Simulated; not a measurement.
# SmCeRh4, PBE: a self-consistent calculation at fixed positions

Program: an electronic-structure code (development build), plane waves with its own PAW datasets. The cell is a crystal's, with a point defect. It was generated, and needn't be a real material.

## Input

Lengths are in Å, energies in eV and positions fractional. Keys for the starting density, mixing and convergence are left out.

```yaml
crystal:
  lattice:
    - [0.142348, 3.769622, 3.740894]
    - [3.841881, 0.041137, 3.842105]
    - [3.864602, 3.893554, 0.018416]
  atoms:
    - { symbol: Sm, position: [0.970992, 0.035808, 0.998218] }
    - { symbol: Ce, position: [0.233091, 0.233926, 0.282338] }
    - { symbol: Rh, position: [0.648876, 0.618897, 0.59678] }
    - { symbol: Rh, position: [0.107936, 0.613329, 0.644101] }
    - { symbol: Rh, position: [0.616208, 0.636705, 0.135221] }
    - { symbol: Rh, position: [0.64678, 0.12904, 0.606929] }
kpoints:
  mp_grid: { grid: [4, 4, 4], shift: [0.5, 0.0, 0.5] }
magnetization:
  spin_polarized: false
scf:
  occupations: { method: fermi_dirac }
  lower_state_search: "off"
hamiltonian:
  pseudopotentials: { kind: paw }
  xc: pbe
basis:
  ecutwfc: 420
```

## Result

- Free energy: -40431.1440 eV per cell, -6738.5240 eV per atom (its zero depends on the PAW datasets)
- Energy extrapolated to zero smearing: -40430.7033 eV per cell
- Valence electrons: 96
- k-points at the start of the run: 32
- Spin: not polarised

Electrons near each atom are the smooth valence density's integral over a sphere (radii in Å: Sm 1.40, Ce 1.40, Rh 1.40). The spheres may overlap, only waves up to 11 Å⁻¹ are summed, and the values aren't ionic charges.

| Atom | Electrons |
|---|---|
| Sm 1 | 13.85 |
| Ce 2 | 9.49 |
| Rh 3 | 16.39 |
| Rh 4 | 16.40 |
| Rh 5 | 16.36 |
| Rh 6 | 16.39 |

Long-wave Fourier components of the smooth valence density, as its integral over the cell times exp(-iG·r), in electrons:

| h k l | d, Å | Re | Im |
|---|---|---|---|
| 1 1 1 | 4.455 | -8.93 | -10.8 |
| 0 0 1 | 4.425 | -11.1 | 9.53 |
| 0 1 0 | 4.391 | -7.69 | 8.53 |
| 1 0 0 | 4.237 | -3.59 | 16.9 |
| 1 0 1 | 3.808 | 4.32 | 2.68 |
| 1 1 0 | 3.780 | 2.43 | -2.06 |
| 0 1 1 | 3.778 | 6.70 | -1.46 |
| 1 1 2 | 2.743 | 11.9 | -1.81 |
| 1 2 1 | 2.716 | 11.1 | -2.09 |
| 0 1 -1 | 2.714 | 10.9 | 1.30 |
| 2 1 1 | 2.652 | 10.9 | -1.27 |
| 1 0 -1 | 2.630 | 10.1 | -6.31 |
| 1 -1 0 | 2.625 | 10.1 | 3.19 |
| 1 0 2 | 2.329 | 16.6 | 17.4 |

This state isn't known to be the ground state.
